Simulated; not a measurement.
# Ni4Si4Yb2, PBE +U: a self-consistent calculation at fixed positions

Program: an electronic-structure code (development build), plane waves with its own PAW datasets. The cell is strained, with displaced atoms. It was generated, and needn't be a real material.

## Input

Lengths are in Å, energies in eV and positions fractional. Keys for the starting density, mixing and convergence are left out.

```yaml
crystal:
  lattice:
    - [-1.891046, 6.082488, 4.947257]
    - [3.935086, 0.005294, 0.056211]
    - [1.901634, 1.924594, -4.816357]
  atoms:
    - { symbol: Ni, position: [0.411387, 0.152014, 0.907507] }
    - { symbol: Ni, position: [0.912091, 0.250106, 0.380598] }
    - { symbol: Ni, position: [0.118076, 0.707657, 0.601522] }
    - { symbol: Ni, position: [0.627466, 0.739021, 0.101248] }
    - { symbol: Si, position: [0.211264, 0.455056, 0.416425] }
    - { symbol: Si, position: [0.674285, 0.443481, 0.86566] }
    - { symbol: Si, position: [0.320966, 0.608733, 0.079559] }
    - { symbol: Si, position: [0.822978, 0.63215, 0.56149] }
    - { symbol: Yb, position: [0.032591, 0.993247, 0.025118] }
    - { symbol: Yb, position: [0.529499, 0.009113, 0.502567] }
kpoints:
  mp_grid: { grid: [3, 5, 4], shift: [0.5, 0.0, 0.0] }
magnetization:
  spin_polarized: true
  magnetic_field: 108.16
scf:
  occupations: { method: fermi_dirac }
hamiltonian:
  pseudopotentials: { kind: paw }
  xc: pbe
  hubbard:
    projectors: all-electron-ortho-atomic
    sites:
      - { species: Ni, l: d, u_eff: 1.71 }
      - { species: Yb, l: f, u_eff: 3.3 }
basis:
  ecutwfc: 420
```

## Result

- Free energy: -53492.3731 eV per cell, -5349.2373 eV per atom (its zero depends on the PAW datasets)
- Energy extrapolated to zero smearing: -53492.2488 eV per cell
- Valence electrons: 136
- k-points at the start of the run: 31
- Spin: collinear
- Total spin moment of the cell: about 0.1 μB

Electrons near each atom are the smooth valence density's integral over a sphere (radii in Å: Ni 1.38, Si 1.40, Yb 1.40). The spheres may overlap, only waves up to 11 Å⁻¹ are summed, and the values aren't ionic charges. The spin moments are the program's own, from other spheres that don't overlap.

| Atom | Electrons | Spin moment, μB |
|---|---|---|
| Ni 1 | 18.01 | 0.01 |
| Ni 2 | 17.81 | 0.02 |
| Ni 3 | 18.02 | 0.01 |
| Ni 4 | 17.91 | 0.02 |
| Si 5 | 3.98 | 0.00 |
| Si 6 | 3.83 | 0.00 |
| Si 7 | 3.89 | 0.00 |
| Si 8 | 3.74 | 0.00 |
| Yb 9 | 22.17 | 0.01 |
| Yb 10 | 22.24 | 0.01 |

Long-wave Fourier components of the smooth valence density, as its integral over the cell times exp(-iG·r), in electrons:

| h k l | d, Å | Re | Im |
|---|---|---|---|
| 1 0 0 | 7.491 | -0.03 | -0.06 |
| 0 0 1 | 4.966 | 0.79 | -4.65 |
| 1 0 -1 | 4.874 | -21.7 | 3.21 |
| 2 0 0 | 3.745 | 43.5 | -16.7 |
| 0 1 0 | 3.684 | 34.5 | 3.26 |
| 1 0 1 | 3.660 | 14.4 | -9.20 |
| 1 -1 -1 | 3.613 | 29.0 | -2.10 |
| 2 0 -1 | 3.551 | -2.05 | 2.60 |
| 1 -1 0 | 3.478 | -9.71 | -2.52 |
| 0 1 1 | 3.453 | 6.58 | 2.98 |
| 1 1 0 | 3.157 | -8.02 | -2.71 |
| 2 -1 -1 | 3.086 | 6.56 | -0.01 |
| 1 1 1 | 2.808 | -16.8 | -17.0 |
| 2 -1 0 | 2.803 | -11.6 | 9.98 |

This state isn't known to be the ground state.
